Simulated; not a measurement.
# NTb3In, BLYP: a self-consistent calculation at fixed positions

Program: an electronic-structure code (development build), plane waves with its own PAW datasets. The cell is a known structure type with other elements put in, then strained and with its atoms displaced. It was generated, and needn't be a real material.

## Input

Lengths are in Å, energies in eV and positions fractional. Keys for the starting density, mixing and convergence are left out.

```yaml
crystal:
  lattice:
    - [4.734688, 0.041713, -0.015832]
    - [0.041713, 4.767423, -0.024537]
    - [-0.015832, -0.024537, 4.801077]
  atoms:
    - { symbol: "N", position: [0.454896, 0.535274, 0.50447] }
    - { symbol: Tb, position: [0.523166, 0.493901, 0.937054] }
    - { symbol: Tb, position: [0.025595, 0.480611, 0.577077] }
    - { symbol: Tb, position: [0.423754, 0.98788, 0.508383] }
    - { symbol: In, position: [0.996989, 0.022847, 0.009285] }
kpoints:
  mp_grid: { grid: [4, 4, 4], shift: [0.5, 0.0, 0.5] }
magnetization:
  spin_polarized: false
scf:
  occupations: { method: gaussian, width: 0.2284 }
  lower_state_search: "off"
hamiltonian:
  pseudopotentials: { kind: paw }
  xc: blyp
basis:
  ecutwfc: 420
```

## Result

- Free energy: -35883.1706 eV per cell, -7176.6341 eV per atom (its zero depends on the PAW datasets)
- Energy extrapolated to zero smearing: -35882.6482 eV per cell
- Valence electrons: 75
- k-points at the start of the run: 32
- Spin: not polarised

Electrons near each atom are the smooth valence density's integral over a sphere (radii in Å: N 1.02, Tb 1.40, In 1.40). The spheres may overlap, only waves up to 11 Å⁻¹ are summed, and the values aren't ionic charges.

| Atom | Electrons |
|---|---|
| N 1 | 5.03 |
| Tb 2 | 17.18 |
| Tb 3 | 17.24 |
| Tb 4 | 17.13 |
| In 5 | 11.67 |

Long-wave Fourier components of the smooth valence density, as its integral over the cell times exp(-iG·r), in electrons:

| h k l | d, Å | Re | Im |
|---|---|---|---|
| 0 0 1 | 4.801 | -8.72 | 13.4 |
| 0 1 0 | 4.767 | -9.20 | -1.78 |
| 1 0 0 | 4.734 | -7.39 | -8.30 |
| 0 1 -1 | 3.400 | -1.92 | 8.63 |
| 1 1 0 | 3.389 | 1.34 | -8.37 |
| 1 0 -1 | 3.382 | 0.04 | 10.8 |
| 0 1 1 | 3.365 | -0.37 | -12.8 |
| 1 0 1 | 3.360 | 1.24 | 10.3 |
| 1 -1 0 | 3.330 | 0.25 | -0.49 |
| 1 1 -1 | 2.784 | 32.3 | 4.91 |
| 1 1 1 | 2.753 | 33.0 | 1.53 |
| 1 -1 1 | 2.739 | 32.5 | -2.32 |
| 1 -1 -1 | 2.733 | 33.2 | 0.82 |
| 0 0 2 | 2.400 | 30.4 | -3.03 |

This state isn't known to be the ground state.
